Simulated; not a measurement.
# Au2Br6Cs2, PBE: a self-consistent calculation at fixed positions

Program: an electronic-structure code (development build), plane waves with its own PAW datasets. The cell is disordered. It was generated, and needn't be a real material.

## Input

Lengths are in Å, energies in eV and positions fractional. Keys for the starting density, mixing and convergence are left out.

```yaml
crystal:
  lattice:
    - [8.518573, -0.349883, -1.230868]
    - [-0.751405, 6.090284, 0.629156]
    - [-0.566715, -0.506077, 7.416866]
  atoms:
    - { symbol: Au, position: [0.684994, 0.732381, 0.937386] }
    - { symbol: Au, position: [0.966379, 0.507196, 0.15077] }
    - { symbol: Br, position: [0.047204, 0.948778, 0.360469] }
    - { symbol: Br, position: [0.170549, 0.246226, 0.99486] }
    - { symbol: Br, position: [0.714925, 0.75216, 0.363142] }
    - { symbol: Br, position: [0.393223, 0.017011, 0.866311] }
    - { symbol: Br, position: [0.031923, 0.808241, 0.767729] }
    - { symbol: Br, position: [0.398894, 0.644032, 0.117893] }
    - { symbol: Cs, position: [0.304266, 0.509954, 0.580017] }
    - { symbol: Cs, position: [0.781386, 0.253422, 0.652953] }
kpoints:
  mp_grid: { grid: [2, 3, 3], shift: [0.5, 0.5, 0.0] }
magnetization:
  spin_polarized: false
scf:
  occupations: { method: fermi_dirac }
  lower_state_search: "off"
hamiltonian:
  pseudopotentials: { kind: paw }
  xc: pbe
basis:
  ecutwfc: 420
```

## Result

- Free energy: -54341.2623 eV per cell, -5434.1262 eV per atom (its zero depends on the PAW datasets)
- Energy extrapolated to zero smearing: -54341.1450 eV per cell
- Valence electrons: 98
- k-points at the start of the run: 9
- Spin: not polarised

Electrons near each atom are the smooth valence density's integral over a sphere (radii in Å: Au 1.40, Br 1.40, Cs 1.40). The spheres may overlap, only waves up to 11 Å⁻¹ are summed, and the values aren't ionic charges.

| Atom | Electrons |
|---|---|
| Au 1 | 17.54 |
| Au 2 | 17.52 |
| Br 3 | 5.92 |
| Br 4 | 5.88 |
| Br 5 | 5.92 |
| Br 6 | 5.97 |
| Br 7 | 5.92 |
| Br 8 | 5.89 |
| Cs 9 | 6.68 |
| Cs 10 | 6.68 |

Long-wave Fourier components of the smooth valence density, as its integral over the cell times exp(-iG·r), in electrons:

| h k l | d, Å | Re | Im |
|---|---|---|---|
| 1 0 0 | 8.291 | 13.1 | 10.2 |
| 0 0 1 | 7.282 | 23.3 | -0.68 |
| 1 0 -1 | 6.150 | -0.31 | 19.2 |
| 0 1 0 | 6.073 | -15.4 | 22.2 |
| 1 -1 0 | 5.352 | 7.01 | 4.27 |
| 1 0 1 | 4.977 | -1.64 | -7.32 |
| 0 1 1 | 4.679 | -5.03 | 24.0 |
| 0 1 -1 | 4.649 | -9.78 | -1.64 |
| 1 -1 -1 | 4.637 | 2.13 | -4.86 |
| 1 1 0 | 4.545 | -21.8 | -9.28 |
| 2 0 0 | 4.146 | -1.24 | -0.97 |
| 1 1 -1 | 4.063 | -23.3 | -22.6 |
| 1 -1 1 | 4.048 | 3.68 | 6.78 |
| 2 0 -1 | 3.981 | 0.30 | 10.5 |

This state isn't known to be the ground state.
